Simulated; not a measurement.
# C2H5, PBE: a self-consistent calculation at fixed positions

Program: an electronic-structure code (development build), plane waves with its own PAW datasets. The system is an isolated atom, molecule or cluster in a periodic box.

## Input

Lengths are in Å, energies in eV and positions fractional. Keys for the starting density, mixing and convergence are left out.

```yaml
crystal:
  lattice:
    - [10.487227, 0.0, 0.0]
    - [0.0, 10.796276, 0.0]
    - [0.0, 0.0, 10.904279]
  atoms:
    - { symbol: C, position: [0.496744095, 0.56463628, 0.476695606] }
    - { symbol: C, position: [0.49260574, 0.42942168, 0.521134152], spin: 1.0 }
    - { symbol: H, position: [0.465136067, 0.55564441, 0.380016492] }
    - { symbol: H, position: [0.427611396, 0.616836887, 0.533728035] }
    - { symbol: H, position: [0.584235765, 0.605018504, 0.470231183] }
    - { symbol: H, position: [0.534989734, 0.425815167, 0.619983508] }
    - { symbol: H, position: [0.415764235, 0.383163113, 0.518151136] }
kpoints:
  mp_grid: { grid: [1, 1, 1], shift: [0.0, 0.0, 0.0] }
magnetization:
  spin_polarized: true
scf:
  occupations: { method: fermi_dirac }
hamiltonian:
  pseudopotentials: { kind: paw }
  xc: pbe
basis:
  ecutwfc: 420
```

## Result

- Free energy: -579.7036 eV per cell, -82.8148 eV per atom (its zero depends on the PAW datasets)
- Energy extrapolated to zero smearing: -579.7036 eV per cell
- Valence electrons: 13
- k-points at the start of the run: 1
- Spin: collinear
- Total spin moment of the cell: about 1.0 μB

Electrons near each atom are the smooth valence density's integral over a sphere (radii in Å: C 1.06, H 0.66). The spheres may overlap, only waves up to 11 Å⁻¹ are summed, and the values aren't ionic charges. The spin moments are the program's own, from other spheres that don't overlap.

| Atom | Electrons | Spin moment, μB |
|---|---|---|
| C 1 | 4.64 | 0.00 |
| C 2 | 4.29 | 0.12 |
| H 3 | 0.86 | 0.00 |
| H 4 | 0.84 | 0.03 |
| H 5 | 0.97 | 0.00 |
| H 6 | 0.79 | 0.00 |
| H 7 | 1.07 | 0.00 |

Long-wave Fourier components of the smooth valence density, as its integral over the cell times exp(-iG·r), in electrons:

| h k l | d, Å | Re | Im |
|---|---|---|---|
| 0 0 1 | 10.904 | -11.9 | 0.06 |
| 0 1 0 | 10.796 | -10.9 | 0.31 |
| 1 0 0 | 10.487 | -12.1 | -0.64 |
| 0 1 1 | 7.672 | 11.0 | -0.31 |
| 0 1 -1 | 7.672 | 9.01 | -0.31 |
| 1 0 1 | 7.559 | 11.0 | 0.55 |
| 1 0 -1 | 7.559 | 11.1 | 0.66 |
| 1 1 0 | 7.522 | 10.0 | 0.23 |
| 1 -1 0 | 7.522 | 10.4 | 0.75 |
| 1 1 1 | 6.192 | -9.95 | -0.15 |
| 1 1 -1 | 6.192 | -8.25 | -0.25 |
| 1 -1 1 | 6.192 | -8.52 | -0.79 |
| 1 -1 -1 | 6.192 | -10.5 | -0.67 |
| 0 0 2 | 5.452 | 9.14 | -0.11 |

This state isn't known to be the ground state.
